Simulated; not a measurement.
# Mn4Ge4Re4, a composed functional: a self-consistent calculation at fixed positions

Program: an electronic-structure code (development build), plane waves with its own PAW datasets. The cell is a known structure type with other elements put in, at an estimated volume. It was generated, and needn't be a real material.

## Input

Lengths are in Å, energies in eV and positions fractional. Keys for the starting density, mixing and convergence are left out.

```yaml
crystal:
  lattice:
    - [6.521289, 0.0, 0.0]
    - [0.0, 3.802774, 0.0]
    - [0.0, 0.0, 7.564806]
  atoms:
    - { symbol: Mn, position: [0.151, 0.25, 0.053] }
    - { symbol: Mn, position: [0.349, 0.75, 0.553] }
    - { symbol: Mn, position: [0.651, 0.25, 0.447] }
    - { symbol: Mn, position: [0.849, 0.75, 0.947] }
    - { symbol: Ge, position: [0.271, 0.25, 0.369] }
    - { symbol: Ge, position: [0.229, 0.75, 0.869] }
    - { symbol: Ge, position: [0.771, 0.25, 0.131] }
    - { symbol: Ge, position: [0.729, 0.75, 0.631] }
    - { symbol: Re, position: [0.024, 0.25, 0.683] }
    - { symbol: Re, position: [0.476, 0.75, 0.183] }
    - { symbol: Re, position: [0.524, 0.25, 0.817] }
    - { symbol: Re, position: [0.976, 0.75, 0.317] }
kpoints:
  mp_grid: { grid: [3, 5, 3], shift: [0.5, 0.5, 0.5] }
magnetization:
  spin_polarized: false
scf:
  occupations: { method: fermi_dirac }
  lower_state_search: "off"
hamiltonian:
  pseudopotentials: { kind: paw }
  xc: { exchange: { b88: 0.54, pbe: 0.46 }, correlation: pbe }
basis:
  ecutwfc: 420
```

## Result

- Free energy: -76360.1150 eV per cell, -6363.3429 eV per atom (its zero depends on the PAW datasets)
- Energy extrapolated to zero smearing: -76359.7470 eV per cell
- Valence electrons: 176
- k-points at the start of the run: 12
- Spin: not polarised

Electrons near each atom are the smooth valence density's integral over a sphere (radii in Å: Mn 1.40, Ge 1.40, Re 1.40). The spheres may overlap, only waves up to 11 Å⁻¹ are summed, and the values aren't ionic charges.

| Atom | Electrons |
|---|---|
| Mn 1 | 14.65 |
| Mn 2 | 14.65 |
| Mn 3 | 14.65 |
| Mn 4 | 14.65 |
| Ge 5 | 13.38 |
| Ge 6 | 13.38 |
| Ge 7 | 13.38 |
| Ge 8 | 13.38 |
| Re 9 | 13.32 |
| Re 10 | 13.32 |
| Re 11 | 13.32 |
| Re 12 | 13.32 |

Long-wave Fourier components of the smooth valence density, as its integral over the cell times exp(-iG·r), in electrons:

| h k l | d, Å | Re | Im |
|---|---|---|---|
| 1 0 1 | 4.939 | 13.8 | 0.00 |
| 1 0 -1 | 4.939 | 13.8 | 0.00 |
| 0 0 2 | 3.782 | 7.01 | 0.00 |
| 0 1 1 | 3.398 | -11.2 | 0.00 |
| 0 1 -1 | 3.398 | 11.2 | 0.00 |
| 1 0 2 | 3.272 | 14.0 | 0.00 |
| 1 0 -2 | 3.272 | -14.0 | 0.00 |
| 2 0 0 | 3.261 | -19.1 | 0.00 |
| 1 1 1 | 3.013 | -3.96 | 0.00 |
| 1 1 -1 | 3.013 | -3.96 | 0.00 |
| 1 -1 1 | 3.013 | 3.96 | 0.00 |
| 1 -1 -1 | 3.013 | 3.96 | 0.00 |
| 2 0 1 | 2.994 | 3.37 | 0.00 |
| 2 0 -1 | 2.994 | -3.37 | 0.00 |

This state isn't known to be the ground state.
